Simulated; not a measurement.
# Ni2As2, PBE: a self-consistent calculation at fixed positions

Program: an electronic-structure code (development build), plane waves with its own PAW datasets. The cell is strained, with displaced atoms. It was generated, and needn't be a real material.

## Input

Lengths are in Å, energies in eV and positions fractional. Keys for the starting density, mixing and convergence are left out.

```yaml
crystal:
  lattice:
    - [1.861218, 3.230738, -0.019935]
    - [-1.816943, 3.205177, -0.020503]
    - [0.000791, -0.032517, 5.05601]
  atoms:
    - { symbol: Ni, position: [0.008791, 0.984335, 0.97582] }
    - { symbol: Ni, position: [0.039123, 0.947659, 0.52097] }
    - { symbol: As, position: [0.285121, 0.319465, 0.272331] }
    - { symbol: As, position: [0.759938, 0.636078, 0.725658] }
kpoints:
  mp_grid: { grid: [6, 6, 4], shift: [0.5, 0.5, 0.0] }
magnetization:
  spin_polarized: false
scf:
  occupations: { method: fermi_dirac, width: 0.0273 }
  lower_state_search: "off"
hamiltonian:
  pseudopotentials: { kind: paw }
  xc: pbe
basis:
  ecutwfc: 420
```

## Result

- Free energy: -21392.0876 eV per cell, -5348.0219 eV per atom (its zero depends on the PAW datasets)
- Energy extrapolated to zero smearing: -21392.0839 eV per cell
- Valence electrons: 66
- k-points at the start of the run: 72
- Spin: not polarised

Electrons near each atom are the smooth valence density's integral over a sphere (radii in Å: Ni 1.38, As 1.40). The spheres may overlap, only waves up to 11 Å⁻¹ are summed, and the values aren't ionic charges.

| Atom | Electrons |
|---|---|
| Ni 1 | 17.84 |
| Ni 2 | 18.21 |
| As 3 | 14.11 |
| As 4 | 14.38 |

Long-wave Fourier components of the smooth valence density, as the integral over the cell of the density times exp(-iG·r), in electrons:

| h k l | d, Å | Re | Im |
|---|---|---|---|
| 0 0 1 | 5.056 | -3.76 | 4.55 |
| 1 1 0 | 3.217 | 11.5 | 1.83 |
| 1 0 0 | 3.212 | 26.0 | -3.95 |
| 0 1 0 | 3.174 | 15.9 | 4.33 |
| 1 1 -1 | 2.730 | -8.89 | -4.13 |
| 1 0 -1 | 2.719 | 18.3 | -3.96 |
| 1 0 1 | 2.704 | -17.1 | 8.49 |
| 1 1 1 | 2.699 | 13.1 | 3.20 |
| 0 1 -1 | 2.696 | 18.1 | -4.21 |
| 0 1 1 | 2.680 | -13.9 | -1.35 |
| 0 0 2 | 2.528 | 6.87 | 0.28 |
| 1 1 -2 | 2.000 | 33.3 | 0.66 |
| 1 0 -2 | 1.992 | 17.2 | -3.04 |
| 0 1 -2 | 1.984 | 22.7 | 4.17 |

This state isn't known to be the ground state. Spin polarisation was switched off, and a magnetic state may lie much lower.
